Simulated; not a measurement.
# Bi2Se2Te, PBE: a self-consistent calculation at fixed positions

Program: an electronic-structure code (development build), plane waves with its own PAW datasets. The cell matches entry 9004849 of the Crystallography Open Database, at 1.037 times its volume per atom.

## Input

Lengths are in Å, energies in eV and positions fractional. Keys for the starting density, mixing and convergence are left out.

```yaml
crystal:
  lattice:
    - [4.233715, 0.0, 0.0]
    - [-2.116858, 3.666511, 0.0]
    - [-2.116858, 1.22217, 9.830084]
  atoms:
    - { symbol: Bi, position: [0.39806, 0.60194, 0.19418] }
    - { symbol: Bi, position: [0.60194, 0.39806, 0.80582] }
    - { symbol: Se, position: [0.2116, 0.7884, 0.6348] }
    - { symbol: Se, position: [0.7884, 0.2116, 0.3652] }
    - { symbol: Te, position: [0.0, 0.0, 0.0] }
kpoints:
  mp_grid: { grid: [5, 5, 2], shift: [0.5, 0.5, 0.5] }
magnetization:
  spin_polarized: false
scf:
  occupations: { method: fermi_dirac }
  lower_state_search: "off"
hamiltonian:
  pseudopotentials: { kind: paw }
  xc: pbe
basis:
  ecutwfc: 420
```

## Result

- Free energy: -42712.3960 eV per cell, -8542.4792 eV per atom (its zero depends on the PAW datasets)
- Energy extrapolated to zero smearing: -42712.3951 eV per cell
- Valence electrons: 78
- k-points at the start of the run: 15
- Spin: not polarised

Electrons near each atom are the smooth valence density's integral over a sphere (radii in Å: Bi 1.40, Se 1.40, Te 1.40). The spheres may overlap, only waves up to 11 Å⁻¹ are summed, and the values aren't ionic charges.

| Atom | Electrons |
|---|---|
| Bi 1 | 12.66 |
| Bi 2 | 12.66 |
| Se 3 | 14.81 |
| Se 4 | 14.81 |
| Te 5 | 14.21 |

Long-wave Fourier components of the smooth valence density, as its integral over the cell times exp(-iG·r), in electrons:

| h k l | d, Å | Re | Im |
|---|---|---|---|
| 0 0 1 | 9.830 | 4.24 | 0.00 |
| 0 0 2 | 4.915 | -7.89 | 0.00 |
| 0 1 0 | 3.639 | 1.67 | 0.00 |
| 1 0 0 | 3.639 | 1.67 | 0.00 |
| 1 -1 -1 | 3.639 | 1.68 | 0.00 |
| 0 1 1 | 3.558 | -5.30 | 0.00 |
| 1 0 -1 | 3.558 | -5.30 | 0.00 |
| 1 -1 0 | 3.558 | -5.30 | 0.00 |
| 0 1 -1 | 3.283 | 8.88 | 0.00 |
| 1 0 1 | 3.283 | 8.88 | 0.00 |
| 1 -1 -2 | 3.283 | 8.89 | 0.00 |
| 0 0 3 | 3.277 | 14.2 | 0.00 |
| 0 1 2 | 3.114 | 46.7 | 0.00 |
| 1 0 -2 | 3.114 | 46.7 | 0.00 |

This state isn't known to be the ground state.
